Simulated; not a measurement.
# S8AlMo6, RPBE: a self-consistent calculation at fixed positions

Program: an electronic-structure code (development build), plane waves with its own PAW datasets. The cell is a known structure type with other elements put in, at an estimated volume. It was generated, and needn't be a real material.

## Input

Lengths are in Å, energies in eV and positions fractional. Keys for the starting density, mixing and convergence are left out.

```yaml
crystal:
  lattice:
    - [4.47580387, 2.58410259, 3.71183192]
    - [-4.47580387, 2.58410259, 3.71183192]
    - [0.0, -5.16821511, 3.71183192]
  atoms:
    - { symbol: S, position: [0.243, 0.243, 0.243] }
    - { symbol: S, position: [0.757, 0.757, 0.757] }
    - { symbol: S, position: [0.3827, 0.1233, 0.7435] }
    - { symbol: S, position: [0.7435, 0.3827, 0.1233] }
    - { symbol: S, position: [0.1233, 0.7435, 0.3827] }
    - { symbol: S, position: [0.6173, 0.8767, 0.2565] }
    - { symbol: S, position: [0.2565, 0.6173, 0.8767] }
    - { symbol: S, position: [0.8767, 0.2565, 0.6173] }
    - { symbol: Al, position: [0.0, 0.0, 0.0] }
    - { symbol: Mo, position: [0.228, 0.4144, 0.5627] }
    - { symbol: Mo, position: [0.5627, 0.228, 0.4144] }
    - { symbol: Mo, position: [0.4144, 0.5627, 0.228] }
    - { symbol: Mo, position: [0.772, 0.5856, 0.4373] }
    - { symbol: Mo, position: [0.4373, 0.772, 0.5856] }
    - { symbol: Mo, position: [0.5856, 0.4373, 0.772] }
kpoints:
  mp_grid: { grid: [3, 3, 3], shift: [0.5, 0.5, 0.5] }
magnetization:
  spin_polarized: false
scf:
  occupations: { method: fermi_dirac, width: 0.0379 }
  lower_state_search: "off"
hamiltonian:
  pseudopotentials: { kind: paw }
  xc: rpbe
basis:
  ecutwfc: 420
```

## Result

- Free energy: -37570.5321 eV per cell, -2504.7021 eV per atom (its zero depends on the PAW datasets)
- Energy extrapolated to zero smearing: -37570.5142 eV per cell
- Valence electrons: 135
- k-points at the start of the run: 6
- Spin: not polarised

Electrons near each atom are the smooth valence density's integral over a sphere (radii in Å: S 1.32, Al 1.40, Mo 1.40). The spheres may overlap, only waves up to 11 Å⁻¹ are summed, and the values aren't ionic charges.

| Atom | Electrons |
|---|---|
| S 1 | 5.71 |
| S 2 | 5.71 |
| S 3 | 5.63 |
| S 4 | 5.63 |
| S 5 | 5.63 |
| S 6 | 5.63 |
| S 7 | 5.63 |
| S 8 | 5.63 |
| Al 9 | 1.54 |
| Mo 10 | 13.26 |
| Mo 11 | 13.26 |
| Mo 12 | 13.26 |
| Mo 13 | 13.26 |
| Mo 14 | 13.26 |
| Mo 15 | 13.26 |

Long-wave Fourier components of the smooth valence density, as its integral over the cell times exp(-iG·r), in electrons:

| h k l | d, Å | Re | Im |
|---|---|---|---|
| 0 1 0 | 6.362 | -38.0 | 0.00 |
| 0 0 1 | 6.362 | -38.0 | 0.00 |
| 1 0 0 | 6.362 | -38.0 | 0.00 |
| 0 1 1 | 4.522 | 9.17 | 0.00 |
| 1 1 0 | 4.522 | 9.17 | 0.00 |
| 1 0 1 | 4.522 | 9.17 | 0.00 |
| 0 1 -1 | 4.476 | 7.97 | 0.00 |
| 1 0 -1 | 4.476 | 7.97 | 0.00 |
| 1 -1 0 | 4.476 | 7.97 | 0.00 |
| 1 1 1 | 3.712 | 15.2 | 0.00 |
| 1 -1 -1 | 3.661 | 4.29 | 0.00 |
| 1 1 -1 | 3.661 | 4.29 | 0.00 |
| 1 -1 1 | 3.661 | 4.29 | 0.00 |
| 0 2 0 | 3.181 | -6.69 | 0.00 |

This state isn't known to be the ground state.
